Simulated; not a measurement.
# Zn2Cl4, HSE06: a self-consistent calculation at fixed positions

Program: an electronic-structure code (development build), plane waves with its own PAW datasets. The cell is a known structure type with other elements put in, then strained and with its atoms displaced. It was generated, and needn't be a real material.

## Input

Lengths are in Å, energies in eV and positions fractional. Keys for the starting density, mixing and convergence are left out.

```yaml
crystal:
  lattice:
    - [5.865437, -0.021666, -0.034025]
    - [-0.021666, 5.853591, 0.007754]
    - [-0.022668, 0.005166, 3.928724]
  atoms:
    - { symbol: Zn, position: [0.984081, 0.948069, 0.04564] }
    - { symbol: Zn, position: [0.485998, 0.496782, 0.508524] }
    - { symbol: Cl, position: [0.325533, 0.246736, 0.03355] }
    - { symbol: Cl, position: [0.15494, 0.847354, 0.509266] }
    - { symbol: Cl, position: [0.719687, 0.715511, 0.998505] }
    - { symbol: Cl, position: [0.809215, 0.163568, 0.524236] }
kpoints:
  mp_grid: { grid: [2, 2, 3], shift: [0, 0, 0] }
magnetization:
  spin_polarized: false
scf:
  occupations: { method: fermi_dirac }
hamiltonian:
  pseudopotentials: { kind: paw }
  xc: hse06
basis:
  ecutwfc: 420
```

## Result

The hybrid ran on the mesh above. Its free energy and density were then corrected to a 3×3×5 mesh, by adding the change that a PBE run showed between the two meshes.

- Free energy: -10963.4388 eV per cell, -1827.2398 eV per atom (its zero depends on the PAW datasets)
- Valence electrons: 52
- k-points at the start of the run: 8
- Spin: not polarised

Electrons near each atom are the smooth valence density's integral over a sphere (radii in Å: Zn 1.40, Cl 1.28). The spheres may overlap, only waves up to 11 Å⁻¹ are summed, and the values aren't ionic charges.

| Atom | Electrons |
|---|---|
| Zn 1 | 11.60 |
| Zn 2 | 10.62 |
| Cl 3 | 6.19 |
| Cl 4 | 6.35 |
| Cl 5 | 6.35 |
| Cl 6 | 6.25 |

Long-wave Fourier components of the smooth valence density, as its integral over the cell times exp(-iG·r), in electrons:

| h k l | d, Å | Re | Im |
|---|---|---|---|
| 1 0 0 | 5.865 | 1.71 | 1.36 |
| 0 1 0 | 5.854 | 4.78 | 2.69 |
| 1 -1 0 | 4.159 | 23.2 | -4.64 |
| 1 1 0 | 4.128 | 18.9 | 6.03 |
| 0 0 1 | 3.929 | -0.41 | -2.14 |
| 1 0 -1 | 3.281 | 11.7 | 3.89 |
| 0 1 1 | 3.266 | 11.8 | 0.60 |
| 0 1 -1 | 3.258 | 11.2 | 5.37 |
| 1 0 1 | 3.247 | 9.95 | -0.53 |
| 2 0 0 | 2.933 | 7.44 | 3.74 |
| 0 2 0 | 2.927 | 5.62 | 4.11 |
| 1 -1 -1 | 2.870 | 9.95 | -0.63 |
| 1 1 -1 | 2.855 | -14.4 | 2.43 |
| 1 -1 1 | 2.841 | 7.60 | -6.14 |

This state isn't known to be the ground state.
